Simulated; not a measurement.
# La2Ni2As2O2, PBE with spin-orbit coupling: a self-consistent calculation at fixed positions

Program: an electronic-structure code (development build), plane waves with its own PAW datasets. The cell is a known structure type with other elements put in, at an estimated volume. It was generated, and needn't be a real material.

## Input

Lengths are in Å, energies in eV and positions fractional. Keys for the starting density, mixing and convergence are left out.

```yaml
crystal:
  lattice:
    - [4.038357, 0.0, 0.0]
    - [0.0, 4.038357, 0.0]
    - [0.0, 0.0, 8.747456]
  atoms:
    - { symbol: La, position: [0.25, 0.25, 0.14154] }
    - { symbol: La, position: [0.75, 0.75, 0.85846] }
    - { symbol: Ni, position: [0.75, 0.25, 0.5], spin: 2, spin_axis: [0.0, 0.0, 1.0] }
    - { symbol: Ni, position: [0.25, 0.75, 0.5], spin: 2, spin_axis: [0.0, 0.0, 1.0] }
    - { symbol: As, position: [0.25, 0.25, 0.6512] }
    - { symbol: As, position: [0.75, 0.75, 0.3488] }
    - { symbol: O, position: [0.75, 0.25, 0.0] }
    - { symbol: O, position: [0.25, 0.75, 0.0] }
kpoints:
  mp_grid: { grid: [5, 5, 2], shift: [0.5, 0.5, 0.0] }
magnetization:
  noncollinear: true
  spin_orbit: true
scf:
  occupations: { method: fermi_dirac }
hamiltonian:
  pseudopotentials: { kind: paw_fr }
  xc: pbe
basis:
  ecutwfc: 420
```

## Result

- Free energy: -35048.2351 eV per cell, -4381.0294 eV per atom (its zero depends on the PAW datasets)
- Energy extrapolated to zero smearing: -35048.1532 eV per cell
- Valence electrons: 100
- k-points at the start of the run: 12
- Spin: spinor wavefunctions, with every site's spin moment under 0.01 μB

Electrons near each atom are the smooth valence density's integral over a sphere (radii in Å: La 1.40, Ni 1.38, As 1.40, O 0.95). The spheres may overlap, only waves up to 11 Å⁻¹ are summed, and the values aren't ionic charges.

| Atom | Electrons |
|---|---|
| La 1 | 8.34 |
| La 2 | 8.34 |
| Ni 3 | 17.63 |
| Ni 4 | 17.63 |
| As 5 | 14.20 |
| As 6 | 14.20 |
| O 7 | 5.72 |
| O 8 | 5.72 |

Long-wave Fourier components of the smooth valence density, as its integral over the cell times exp(-iG·r), in electrons:

| h k l | d, Å | Re | Im |
|---|---|---|---|
| 0 0 1 | 8.748 | -27.5 | 0.00 |
| 0 0 2 | 4.374 | 31.4 | 0.00 |
| 0 1 1 | 3.667 | 10.0 | 0.00 |
| 0 1 -1 | 3.667 | -10.0 | 0.00 |
| 1 0 1 | 3.667 | 10.0 | 0.00 |
| 1 0 -1 | 3.667 | -10.0 | 0.00 |
| 0 1 2 | 2.967 | -26.6 | 0.00 |
| 0 1 -2 | 2.967 | 26.6 | 0.00 |
| 1 0 2 | 2.967 | -26.6 | 0.00 |
| 1 0 -2 | 2.967 | 26.6 | 0.00 |
| 0 0 3 | 2.916 | -5.75 | 0.00 |
| 1 1 0 | 2.856 | 8.50 | 0.00 |
| 1 -1 0 | 2.856 | -8.50 | 0.00 |
| 1 1 1 | 2.715 | -10.7 | 0.00 |

This state isn't known to be the ground state.
